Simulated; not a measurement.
# EuHg, a composed functional: a self-consistent calculation at fixed positions

Program: an electronic-structure code (development build), plane waves with its own PAW datasets. The cell is a known structure type with other elements put in, at an estimated volume. It was generated, and needn't be a real material.

## Input

Lengths are in Å, energies in eV and positions fractional. Keys for the starting density, mixing and convergence are left out.

```yaml
crystal:
  lattice:
    - [3.56916, 0.0, 0.0]
    - [0.0, 3.56916, 0.0]
    - [0.0, 0.0, 4.429816]
  atoms:
    - { symbol: Eu, position: [0.0, 0.0, 0.0] }
    - { symbol: Hg, position: [0.5, 0.5, 0.5] }
kpoints:
  mp_grid: { grid: [5, 5, 4], shift: [0.5, 0.5, 0.5] }
magnetization:
  spin_polarized: false
scf:
  occupations: { method: fermi_dirac }
  lower_state_search: "off"
hamiltonian:
  pseudopotentials: { kind: paw }
  xc: { exchange: { rpbe: 0.43, b88: 0.57 }, correlation: lyp }
basis:
  ecutwfc: 420
```

## Result

- Free energy: -22603.3074 eV per cell, -11301.6537 eV per atom (its zero depends on the PAW datasets)
- Energy extrapolated to zero smearing: -22603.0488 eV per cell
- Valence electrons: 37
- k-points at the start of the run: 12
- Spin: not polarised

Electrons near each atom are the smooth valence density's integral over a sphere (radii in Å: Eu 1.40, Hg 1.40). The spheres may overlap, only waves up to 11 Å⁻¹ are summed, and the values aren't ionic charges.

| Atom | Electrons |
|---|---|
| Eu 1 | 14.76 |
| Hg 2 | 18.65 |

Long-wave Fourier components of the smooth valence density, as the integral over the cell of the density times exp(-iG·r), in electrons:

| h k l | d, Å | Re | Im |
|---|---|---|---|
| 0 0 1 | 4.430 | -3.33 | 0.00 |
| 0 1 0 | 3.569 | -3.22 | 0.00 |
| 1 0 0 | 3.569 | -3.22 | 0.00 |
| 0 1 1 | 2.779 | 20.6 | 0.00 |
| 0 1 -1 | 2.779 | 20.6 | 0.00 |
| 1 0 1 | 2.779 | 20.6 | 0.00 |
| 1 0 -1 | 2.779 | 20.6 | 0.00 |
| 1 1 0 | 2.524 | 18.7 | 0.00 |
| 1 -1 0 | 2.524 | 18.7 | 0.00 |
| 0 0 2 | 2.215 | 15.9 | 0.00 |
| 1 1 1 | 2.193 | -1.91 | 0.00 |
| 1 1 -1 | 2.193 | -1.91 | 0.00 |
| 1 -1 1 | 2.193 | -1.91 | 0.00 |
| 1 -1 -1 | 2.193 | -1.91 | 0.00 |

A later search on this cell and these settings reached a state 18 meV per atom lower, so the state above isn't the ground state. Spin polarisation was switched off, and a magnetic state may lie much lower.
